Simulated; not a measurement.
# O7SrAl2B2, a composed functional: a self-consistent calculation at fixed positions

Program: an electronic-structure code (development build), plane waves with its own PAW datasets. The cell is a slab in vacuum. It was generated, and needn't be a real material.

## Input

Lengths are in Å, energies in eV and positions fractional. Keys for the starting density, mixing and convergence are left out.

```yaml
crystal:
  lattice:
    - [4.965663, 0.0, 0.0]
    - [-2.425925, -7.922552, 0.0]
    - [0.0, 0.0, 20.30627349]
  atoms:
    - { symbol: O, position: [0.682207, 0.478453, 0.471838] }
    - { symbol: O, position: [0.760131, 0.748756, 0.57162155] }
    - { symbol: O, position: [0.61668, 0.782532, 0.42734903] }
    - { symbol: O, position: [0.090598, 0.756614, 0.47279519] }
    - { symbol: O, position: [0.938241, 0.11731, 0.58141015] }
    - { symbol: O, position: [0.273919, 0.177167, 0.50886569] }
    - { symbol: O, position: [0.844792, 0.20386, 0.47085017] }
    - { symbol: Sr, position: [0.407463, 0.94749, 0.57539122] }
    - { symbol: Al, position: [0.787973, 0.657664, 0.49263794] }
    - { symbol: Al, position: [0.55877, 0.260908, 0.4683959] }
    - { symbol: B, position: [0.025701, 0.150713, 0.51741257] }
    - { symbol: B, position: [0.318857, 0.789294, 0.41858985] }
kpoints:
  mp_grid: { grid: [4, 3, 1], shift: [0.0, 0.5, 0.0] }
magnetization:
  spin_polarized: false
scf:
  occupations: { method: fermi_dirac }
  lower_state_search: "off"
hamiltonian:
  pseudopotentials: { kind: paw }
  xc: { exchange: r2scan, correlation: pbesol }
efield:
  axis: 3
  dipole_correction: true
basis:
  ecutwfc: 500
```

## Result

- Free energy: -8954.2522 eV per cell, -746.1877 eV per atom (its zero depends on the PAW datasets)
- Energy extrapolated to zero smearing: -8954.1887 eV per cell
- Valence electrons: 64
- k-points at the start of the run: 7
- Spin: not polarised

Electrons near each atom are the smooth valence density's integral over a sphere (radii in Å: O 0.95, Sr 1.40, Al 1.40, B 1.15). The spheres may overlap, only waves up to 11 Å⁻¹ are summed, and the values aren't ionic charges.

| Atom | Electrons |
|---|---|
| O 1 | 6.01 |
| O 2 | 5.61 |
| O 3 | 5.68 |
| O 4 | 5.89 |
| O 5 | 5.84 |
| O 6 | 6.24 |
| O 7 | 5.96 |
| Sr 8 | 7.91 |
| Al 9 | 5.94 |
| Al 10 | 4.78 |
| B 11 | 5.92 |
| B 12 | 3.03 |

Long-wave Fourier components of the smooth valence density, as the integral over the cell of the density times exp(-iG·r), in electrons:

| h k l | d, Å | Re | Im |
|---|---|---|---|
| 0 0 1 | 20.306 | -59.4 | 2.76 |
| 0 0 2 | 10.153 | 47.2 | -4.14 |
| 0 1 0 | 7.923 | 12.7 | 4.72 |
| 0 1 1 | 7.381 | -9.11 | 2.41 |
| 0 1 -1 | 7.381 | -13.0 | -9.35 |
| 0 0 3 | 6.769 | -30.6 | 3.27 |
| 0 1 2 | 6.246 | 3.34 | -10.1 |
| 0 1 -2 | 6.246 | 9.84 | 10.4 |
| 0 1 3 | 5.146 | 2.74 | 16.5 |
| 0 1 -3 | 5.146 | -4.40 | -7.91 |
| 0 0 4 | 5.077 | 14.0 | -0.13 |
| 1 0 0 | 4.748 | 0.89 | 9.13 |
| 1 -1 0 | 4.729 | 4.36 | -1.42 |
| 1 0 1 | 4.623 | -0.51 | -6.52 |

This state isn't known to be the ground state.
